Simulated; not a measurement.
# SiZr, r2SCAN: a self-consistent calculation at fixed positions

Program: an electronic-structure code (development build), plane waves with its own PAW datasets. The cell is a known structure type with other elements put in, at an estimated volume. It was generated, and needn't be a real material.

## Input

Lengths are in Å, energies in eV and positions fractional. Keys for the starting density, mixing and convergence are left out.

```yaml
crystal:
  lattice:
    - [3.354874, 0.0, 0.0]
    - [0.0, 3.354874, 0.0]
    - [0.0, 0.0, 3.354874]
  atoms:
    - { symbol: Si, position: [0.0, 0.0, 0.0] }
    - { symbol: Zr, position: [0.5, 0.5, 0.5] }
kpoints:
  mp_grid: { grid: [5, 5, 5], shift: [0.0, 0.0, 0.0] }
magnetization:
  spin_polarized: false
scf:
  occupations: { method: gaussian, width: 0.0113 }
  lower_state_search: "off"
hamiltonian:
  pseudopotentials: { kind: paw }
  xc: r2scan
basis:
  ecutwfc: 500
```

## Result

- Free energy: -4834.6740 eV per cell, -2417.3370 eV per atom (its zero depends on the PAW datasets)
- Energy extrapolated to zero smearing: -4834.6739 eV per cell
- Valence electrons: 16
- k-points at the start of the run: 10
- Spin: not polarised

Electrons near each atom are the smooth valence density's integral over a sphere (radii in Å: Si 1.40, Zr 1.40). The spheres may overlap, only waves up to 11 Å⁻¹ are summed, and the values aren't ionic charges.

| Atom | Electrons |
|---|---|
| Si 1 | 3.31 |
| Zr 2 | 10.03 |

Long-wave Fourier components of the smooth valence density, as the integral over the cell of the density times exp(-iG·r), in electrons:

| h k l | d, Å | Re | Im |
|---|---|---|---|
| 0 0 1 | 3.355 | -5.22 | 0.00 |
| 0 1 0 | 3.355 | -5.22 | 0.00 |
| 1 0 0 | 3.355 | -5.22 | 0.00 |
| 0 1 1 | 2.372 | 4.58 | 0.00 |
| 0 1 -1 | 2.372 | 4.58 | 0.00 |
| 1 0 1 | 2.372 | 4.58 | 0.00 |
| 1 0 -1 | 2.372 | 4.58 | 0.00 |
| 1 1 0 | 2.372 | 4.58 | 0.00 |
| 1 -1 0 | 2.372 | 4.58 | 0.00 |
| 1 1 1 | 1.937 | -3.03 | 0.00 |
| 1 1 -1 | 1.937 | -3.03 | 0.00 |
| 1 -1 1 | 1.937 | -3.03 | 0.00 |
| 1 -1 -1 | 1.937 | -3.03 | 0.00 |
| 0 0 2 | 1.677 | 2.00 | 0.00 |

This state isn't known to be the ground state.
